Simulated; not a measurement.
# Bi2O2Pb2, PBE: a self-consistent calculation at fixed positions

Program: an electronic-structure code (development build), plane waves with its own PAW datasets. The cell is a known structure type with other elements put in, then strained and with its atoms displaced. It was generated, and needn't be a real material.

## Input

Lengths are in Å, energies in eV and positions fractional. Keys for the starting density, mixing and convergence are left out.

```yaml
crystal:
  lattice:
    - [3.833134, -0.003974, -0.003771]
    - [-0.003974, 3.84083, -0.005513]
    - [-0.008595, -0.012566, 8.731997]
  atoms:
    - { symbol: Bi, position: [0.992847, 0.558754, 0.119793] }
    - { symbol: Bi, position: [0.52468, 0.925848, 0.858601] }
    - { symbol: O, position: [0.012344, 0.02706, 0.012323] }
    - { symbol: O, position: [0.509383, 0.491959, 0.998066] }
    - { symbol: Pb, position: [0.004976, 0.486516, 0.651367] }
    - { symbol: Pb, position: [0.511766, 0.004362, 0.341181] }
kpoints:
  mp_grid: { grid: [5, 5, 2], shift: [0.5, 0.0, 0.5] }
magnetization:
  spin_polarized: false
scf:
  occupations: { method: cold, width: 0.1486 }
  lower_state_search: "off"
hamiltonian:
  pseudopotentials: { kind: paw }
  xc: pbe
basis:
  ecutwfc: 420
```

## Result

- Free energy: -49736.2694 eV per cell, -8289.3782 eV per atom (its zero depends on the PAW datasets)
- Energy extrapolated to zero smearing: -49736.2670 eV per cell
- Valence electrons: 70
- k-points at the start of the run: 25
- Spin: not polarised

Electrons near each atom are the smooth valence density's integral over a sphere (radii in Å: Bi 1.40, O 0.95, Pb 1.40). The spheres may overlap, only waves up to 11 Å⁻¹ are summed, and the values aren't ionic charges.

| Atom | Electrons |
|---|---|
| Bi 1 | 13.06 |
| Bi 2 | 12.91 |
| O 3 | 5.75 |
| O 4 | 5.76 |
| Pb 5 | 12.00 |
| Pb 6 | 11.96 |

Long-wave Fourier components of the smooth valence density, as its integral over the cell times exp(-iG·r), in electrons:

| h k l | d, Å | Re | Im |
|---|---|---|---|
| 0 0 1 | 8.732 | 15.7 | 0.56 |
| 0 0 2 | 4.366 | 1.40 | -1.23 |
| 0 1 0 | 3.841 | -0.42 | 5.73 |
| 1 0 0 | 3.833 | 0.16 | 2.23 |
| 0 1 -1 | 3.519 | -0.21 | 6.95 |
| 1 0 -1 | 3.512 | 0.68 | 0.35 |
| 0 1 1 | 3.512 | -1.37 | 1.93 |
| 1 0 1 | 3.507 | 0.49 | 1.45 |
| 0 0 3 | 2.911 | 11.0 | -2.25 |
| 0 1 -2 | 2.888 | -1.45 | -27.4 |
| 1 0 -2 | 2.883 | 4.10 | 28.3 |
| 0 1 2 | 2.880 | -3.62 | 24.8 |
| 1 0 2 | 2.878 | 1.00 | -29.2 |
| 1 -1 0 | 2.716 | -17.0 | 2.25 |

This state isn't known to be the ground state.
